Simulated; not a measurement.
# Ho2O2Cl4C2H4F2, a composed functional: a self-consistent calculation at fixed positions

Program: an electronic-structure code (development build), plane waves with its own PAW datasets. The cell is a stack of two films. It was generated, and needn't be a real material.

## Input

Lengths are in Å, energies in eV and positions fractional. Keys for the starting density, mixing and convergence are left out.

```yaml
crystal:
  lattice:
    - [5.437937, -0.062535, 0.168814]
    - [0.043263, -3.976838, -0.117103]
    - [0.302055, 0.30287, 10.159784]
  atoms:
    - { symbol: Ho, position: [0.207909, 0.6257, 0.103867] }
    - { symbol: Ho, position: [0.872852, 0.128294, 0.311915] }
    - { symbol: O, position: [0.047102, 0.133607, 0.105249] }
    - { symbol: O, position: [0.044131, 0.639902, 0.308726] }
    - { symbol: Cl, position: [0.665253, 0.626521, 0.099644] }
    - { symbol: Cl, position: [0.408693, 0.133433, 0.309747] }
    - { symbol: C, position: [0.496869, 0.554586, 0.812399] }
    - { symbol: C, position: [0.944315, 0.059893, 0.605538] }
    - { symbol: H, position: [0.4488, 0.301476, 0.791317] }
    - { symbol: H, position: [0.994258, 0.800677, 0.62131] }
    - { symbol: H, position: [0.67752, 0.594441, 0.856828] }
    - { symbol: H, position: [0.755905, 0.091898, 0.559888] }
    - { symbol: Cl, position: [0.238243, 0.682514, 0.909009] }
    - { symbol: Cl, position: [0.205573, 0.195802, 0.506963] }
    - { symbol: F, position: [0.476279, 0.732215, 0.717978] }
    - { symbol: F, position: [0.963233, 0.236185, 0.7011] }
kpoints:
  mp_grid: { grid: [4, 5, 2], shift: [0.0, 0.0, 0.0] }
magnetization:
  spin_polarized: false
scf:
  occupations: { method: fermi_dirac }
  lower_state_search: "off"
hamiltonian:
  pseudopotentials: { kind: paw }
  xc: { exchange: { rpw86: 0.71, b88: 0.29 }, correlation: vwn5 }
basis:
  ecutwfc: 420
```

## Result

- Free energy: -30732.5257 eV per cell, -1920.7829 eV per atom (its zero depends on the PAW datasets)
- Energy extrapolated to zero smearing: -30732.0947 eV per cell
- Valence electrons: 108
- k-points at the start of the run: 22
- Spin: not polarised

Electrons near each atom are the smooth valence density's integral over a sphere (radii in Å: Ho 1.40, O 0.95, Cl 1.28, C 1.06, H 0.66, F 0.96). The spheres may overlap, only waves up to 11 Å⁻¹ are summed, and the values aren't ionic charges.

| Atom | Electrons |
|---|---|
| Ho 1 | 19.71 |
| Ho 2 | 19.11 |
| O 3 | 5.71 |
| O 4 | 5.72 |
| Cl 5 | 6.36 |
| Cl 6 | 6.46 |
| C 7 | 5.48 |
| C 8 | 5.69 |
| H 9 | 0.95 |
| H 10 | 0.92 |
| H 11 | 0.86 |
| H 12 | 0.84 |
| Cl 13 | 6.98 |
| Cl 14 | 6.56 |
| F 15 | 7.03 |
| F 16 | 7.12 |

Long-wave Fourier components of the smooth valence density, as its integral over the cell times exp(-iG·r), in electrons:

| h k l | d, Å | Re | Im |
|---|---|---|---|
| 0 0 1 | 10.132 | 7.07 | -24.4 |
| 1 0 0 | 5.429 | 21.5 | -13.9 |
| 0 0 2 | 5.066 | -17.9 | -10.5 |
| 1 0 1 | 4.913 | -5.32 | -32.1 |
| 1 0 -1 | 4.667 | -5.79 | 3.22 |
| 0 1 0 | 3.971 | -0.74 | -0.33 |
| 1 0 2 | 3.824 | -13.8 | -18.7 |
| 0 1 -1 | 3.775 | -14.0 | 27.2 |
| 0 1 1 | 3.623 | -25.0 | 15.6 |
| 1 0 -2 | 3.595 | 10.4 | -8.85 |
| 0 0 3 | 3.377 | 13.9 | -13.5 |
| 1 1 0 | 3.244 | 25.4 | -1.16 |
| 0 1 -2 | 3.221 | -15.8 | -2.88 |
| 1 -1 0 | 3.167 | -5.46 | 29.6 |

This state isn't known to be the ground state.
